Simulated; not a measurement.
# Eu2Cl4, r2SCAN: a self-consistent calculation at fixed positions

Program: an electronic-structure code (development build), plane waves with its own PAW datasets. The cell is a known structure type with other elements put in, at an estimated volume. It was generated, and needn't be a real material.

## Input

Lengths are in Å, energies in eV and positions fractional. Keys for the starting density, mixing and convergence are left out.

```yaml
crystal:
  lattice:
    - [3.43628166, 3.43628166, 0.0]
    - [-3.43628166, 3.43628166, 0.0]
    - [0.0, 0.0, 6.87256333]
  atoms:
    - { symbol: Eu, position: [0.0, 0.0, 0.0], spin: 7.0 }
    - { symbol: Eu, position: [0.5, 0.5, 0.5], spin: 7.0 }
    - { symbol: Cl, position: [0.5, 0.0, 0.25] }
    - { symbol: Cl, position: [0.0, 0.5, 0.75] }
    - { symbol: Cl, position: [0.5, 0.0, 0.75] }
    - { symbol: Cl, position: [0.0, 0.5, 0.25] }
kpoints:
  mp_grid: { grid: [4, 4, 3], shift: [0.5, 0.5, 0.5] }
magnetization:
  spin_polarized: true
scf:
  occupations: { method: fermi_dirac, width: 0.0253 }
hamiltonian:
  pseudopotentials: { kind: paw }
  xc: r2scan
basis:
  ecutwfc: 500
```

## Result

- Free energy: -21910.9736 eV per cell, -3651.8289 eV per atom (its zero depends on the PAW datasets)
- Energy extrapolated to zero smearing: -21910.9736 eV per cell
- Valence electrons: 62
- k-points at the start of the run: 6
- Spin: collinear
- Total spin moment of the cell: about 14.0 μB

Electrons near each atom are the smooth valence density's integral over a sphere (radii in Å: Eu 1.40, Cl 1.28). The spheres may overlap, only waves up to 11 Å⁻¹ are summed, and the values aren't ionic charges. The spin moments are the program's own, from other spheres that don't overlap.

| Atom | Electrons | Spin moment, μB |
|---|---|---|
| Eu 1 | 14.79 | 6.90 |
| Eu 2 | 14.79 | 6.90 |
| Cl 3 | 6.29 | -0.02 |
| Cl 4 | 6.29 | -0.02 |
| Cl 5 | 6.29 | -0.02 |
| Cl 6 | 6.29 | -0.02 |

Long-wave Fourier components of the smooth valence density, as the integral over the cell of the density times exp(-iG·r), in electrons:

| h k l | d, Å | Re | Im |
|---|---|---|---|
| 0 1 1 | 3.968 | 23.8 | 0.00 |
| 0 1 -1 | 3.968 | 23.8 | 0.00 |
| 1 0 1 | 3.968 | 23.8 | 0.00 |
| 1 0 -1 | 3.968 | 23.8 | 0.00 |
| 0 0 2 | 3.436 | 4.90 | 0.00 |
| 1 1 0 | 3.436 | 4.90 | 0.00 |
| 1 -1 0 | 3.436 | 4.90 | 0.00 |
| 1 1 2 | 2.430 | 25.7 | 0.00 |
| 1 1 -2 | 2.430 | 25.7 | 0.00 |
| 1 -1 2 | 2.430 | 25.7 | 0.00 |
| 1 -1 -2 | 2.430 | 25.7 | 0.00 |
| 0 2 0 | 2.430 | 25.7 | 0.00 |
| 2 0 0 | 2.430 | 25.7 | 0.00 |
| 0 1 3 | 2.072 | 12.9 | 0.00 |

This state isn't known to be the ground state.
